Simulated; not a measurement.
# RhFe3N, PBEsol: a self-consistent calculation at fixed positions

Program: an electronic-structure code (development build), plane waves with its own PAW datasets. The cell is a known structure type with other elements put in, at an estimated volume. It was generated, and needn't be a real material.

## Input

Lengths are in Å, energies in eV and positions fractional. Keys for the starting density, mixing and convergence are left out.

```yaml
crystal:
  lattice:
    - [3.854961, 0.0, 0.0]
    - [0.0, 3.854961, 0.0]
    - [0.0, 0.0, 3.854961]
  atoms:
    - { symbol: Rh, position: [0.0, 0.0, 0.0] }
    - { symbol: Fe, position: [0.0, 0.5, 0.5] }
    - { symbol: Fe, position: [0.5, 0.0, 0.5] }
    - { symbol: Fe, position: [0.5, 0.5, 0.0] }
    - { symbol: "N", position: [0.5, 0.5, 0.5] }
kpoints:
  mp_grid: { grid: [5, 5, 5], shift: [0.5, 0.5, 0.5] }
magnetization:
  spin_polarized: false
scf:
  occupations: { method: methfessel_paxton, width: 0.1037 }
  lower_state_search: "off"
hamiltonian:
  pseudopotentials: { kind: paw }
  xc: pbesol
basis:
  ecutwfc: 420
```

## Result

- Free energy: -20063.0721 eV per cell, -4012.6144 eV per atom (its zero depends on the PAW datasets)
- Energy extrapolated to zero smearing: -20063.0707 eV per cell
- Valence electrons: 70
- k-points at the start of the run: 10
- Spin: not polarised

Electrons near each atom are the smooth valence density's integral over a sphere (radii in Å: Rh 1.40, Fe 1.40, N 1.02). The spheres may overlap, only waves up to 11 Å⁻¹ are summed, and the values aren't ionic charges.

| Atom | Electrons |
|---|---|
| Rh 1 | 16.20 |
| Fe 2 | 16.18 |
| Fe 3 | 16.18 |
| Fe 4 | 16.18 |
| N 5 | 5.12 |

Long-wave Fourier components of the smooth valence density, as its integral over the cell times exp(-iG·r), in electrons:

| h k l | d, Å | Re | Im |
|---|---|---|---|
| 0 0 1 | 3.855 | -3.99 | 0.00 |
| 0 1 0 | 3.855 | -3.99 | 0.00 |
| 1 0 0 | 3.855 | -3.99 | 0.00 |
| 0 1 1 | 2.726 | 2.01 | 0.00 |
| 0 1 -1 | 2.726 | 2.01 | 0.00 |
| 1 0 1 | 2.726 | 2.01 | 0.00 |
| 1 0 -1 | 2.726 | 2.01 | 0.00 |
| 1 1 0 | 2.726 | 2.01 | 0.00 |
| 1 -1 0 | 2.726 | 2.01 | 0.00 |
| 1 1 1 | 2.226 | 32.9 | 0.00 |
| 1 1 -1 | 2.226 | 32.9 | 0.00 |
| 1 -1 1 | 2.226 | 32.9 | 0.00 |
| 1 -1 -1 | 2.226 | 32.9 | 0.00 |
| 0 0 2 | 1.927 | 32.3 | 0.00 |

This state isn't known to be the ground state.
